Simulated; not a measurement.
# In2ZnTe4, PBEsol: a self-consistent calculation at fixed positions

Program: an electronic-structure code (development build), plane waves with its own PAW datasets. The cell matches entry 1537378 of the Crystallography Open Database, at 1.012 times its volume per atom.

## Input

Lengths are in Å, energies in eV and positions fractional. Keys for the starting density, mixing and convergence are left out.

```yaml
crystal:
  lattice:
    - [0.0, 6.145947, 0.0]
    - [6.145947, 0.0, 0.0]
    - [3.072973, 3.072973, -6.143939]
  atoms:
    - { symbol: In, position: [0.5, 0.5, 0.0] }
    - { symbol: In, position: [0.75, 0.25, 0.5] }
    - { symbol: Zn, position: [0.0, 0.0, 0.0] }
    - { symbol: Te, position: [0.375, 0.375, 0.75] }
    - { symbol: Te, position: [0.625, 0.125, 0.25] }
    - { symbol: Te, position: [0.875, 0.875, 0.75] }
    - { symbol: Te, position: [0.125, 0.625, 0.25] }
kpoints:
  mp_grid: { grid: [4, 4, 3], shift: [0.0, 0.0, 0.5] }
magnetization:
  spin_polarized: false
scf:
  occupations: { method: methfessel_paxton, width: 0.1281 }
  lower_state_search: "off"
hamiltonian:
  pseudopotentials: { kind: paw }
  xc: pbesol
basis:
  ecutwfc: 420
```

## Result

- Free energy: -41939.2115 eV per cell, -5991.3159 eV per atom (its zero depends on the PAW datasets)
- Energy extrapolated to zero smearing: -41939.2115 eV per cell
- Valence electrons: 102
- k-points at the start of the run: 26
- Spin: not polarised

Electrons near each atom are the smooth valence density's integral over a sphere (radii in Å: In 1.40, Zn 1.40, Te 1.40). The spheres may overlap, only waves up to 11 Å⁻¹ are summed, and the values aren't ionic charges.

| Atom | Electrons |
|---|---|
| In 1 | 11.64 |
| In 2 | 11.66 |
| Zn 3 | 11.21 |
| Te 4 | 14.23 |
| Te 5 | 14.23 |
| Te 6 | 14.23 |
| Te 7 | 14.23 |

Long-wave Fourier components of the smooth valence density, as its integral over the cell times exp(-iG·r), in electrons:

| h k l | d, Å | Re | Im |
|---|---|---|---|
| 0 0 1 | 6.144 | 10.8 | 0.00 |
| 0 1 0 | 5.497 | -0.14 | -10.6 |
| 0 1 1 | 5.497 | -0.14 | 10.6 |
| 1 0 1 | 5.497 | -0.14 | -10.6 |
| 1 0 0 | 5.497 | -0.14 | 10.6 |
| 1 -1 0 | 4.346 | 9.70 | 0.00 |
| 1 1 1 | 4.346 | 9.70 | 0.00 |
| 1 -1 1 | 3.548 | 26.3 | 42.9 |
| 1 -1 -1 | 3.548 | 26.3 | -42.9 |
| 1 1 0 | 3.548 | 26.3 | 42.9 |
| 1 1 2 | 3.548 | 26.3 | -42.9 |
| 1 0 2 | 3.408 | 0.66 | 8.19 |
| 0 1 2 | 3.408 | 0.66 | -8.19 |
| 0 1 -1 | 3.408 | 0.66 | 8.19 |

This state isn't known to be the ground state.
